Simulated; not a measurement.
# Sm4Cd2Sb4, PBE: a self-consistent calculation at fixed positions

Program: an electronic-structure code (development build), plane waves with its own PAW datasets. The cell is a known structure type with other elements put in, then strained and with its atoms displaced. It was generated, and needn't be a real material.

## Input

Lengths are in Å, energies in eV and positions fractional. Keys for the starting density, mixing and convergence are left out.

```yaml
crystal:
  lattice:
    - [4.721695, 0.000344, 0.052303]
    - [2.360199, -9.109373, -0.013041]
    - [-0.08129, -0.032303, -7.430355]
  atoms:
    - { symbol: Sm, position: [0.321878, 0.38441, 0.457928] }
    - { symbol: Sm, position: [0.697958, 0.619031, 0.9517] }
    - { symbol: Sm, position: [0.487572, 0.050468, 0.773527] }
    - { symbol: Sm, position: [0.514401, 0.956996, 0.263695] }
    - { symbol: Cd, position: [0.098672, 0.796426, 0.621094] }
    - { symbol: Cd, position: [0.928593, 0.205403, 0.127597] }
    - { symbol: Sb, position: [0.071093, 0.857225, 0.000175] }
    - { symbol: Sb, position: [0.905077, 0.140998, 0.497268] }
    - { symbol: Sb, position: [0.28446, 0.365118, 0.973123] }
    - { symbol: Sb, position: [0.663743, 0.65313, 0.479217] }
kpoints:
  mp_grid: { grid: [4, 2, 3], shift: [0.5, 0.5, 0.0] }
magnetization:
  spin_polarized: false
scf:
  occupations: { method: fermi_dirac }
  lower_state_search: "off"
hamiltonian:
  pseudopotentials: { kind: paw }
  xc: pbe
basis:
  ecutwfc: 420
```

## Result

- Free energy: -75414.1006 eV per cell, -7541.4101 eV per atom (its zero depends on the PAW datasets)
- Energy extrapolated to zero smearing: -75412.3725 eV per cell
- Valence electrons: 164
- k-points at the start of the run: 12
- Spin: not polarised

Electrons near each atom are the smooth valence density's integral over a sphere (radii in Å: Sm 1.40, Cd 1.40, Sb 1.40). The spheres may overlap, only waves up to 11 Å⁻¹ are summed, and the values aren't ionic charges.

| Atom | Electrons |
|---|---|
| Sm 1 | 13.63 |
| Sm 2 | 13.64 |
| Sm 3 | 13.69 |
| Sm 4 | 13.70 |
| Cd 5 | 18.73 |
| Cd 6 | 18.75 |
| Sb 7 | 13.21 |
| Sb 8 | 13.22 |
| Sb 9 | 13.14 |
| Sb 10 | 13.14 |

Long-wave Fourier components of the smooth valence density, as its integral over the cell times exp(-iG·r), in electrons:

| h k l | d, Å | Re | Im |
|---|---|---|---|
| 0 1 0 | 9.109 | 17.5 | 0.61 |
| 0 0 1 | 7.429 | 0.12 | 0.16 |
| 0 1 1 | 5.782 | -18.9 | -9.29 |
| 0 1 -1 | 5.733 | 18.0 | -6.85 |
| 1 0 0 | 4.570 | 7.68 | -1.61 |
| 1 1 0 | 4.570 | 3.13 | -0.42 |
| 0 2 0 | 4.555 | -16.5 | -0.07 |
| 1 0 -1 | 3.934 | -5.17 | 0.62 |
| 1 1 -1 | 3.926 | 10.3 | -7.62 |
| 0 2 1 | 3.898 | 5.06 | 7.93 |
| 0 2 -1 | 3.868 | -0.18 | 7.69 |
| 1 1 1 | 3.860 | -22.6 | -7.58 |
| 1 0 1 | 3.852 | 15.5 | -1.12 |
| 1 -1 0 | 3.727 | 14.7 | 3.89 |

This state isn't known to be the ground state.
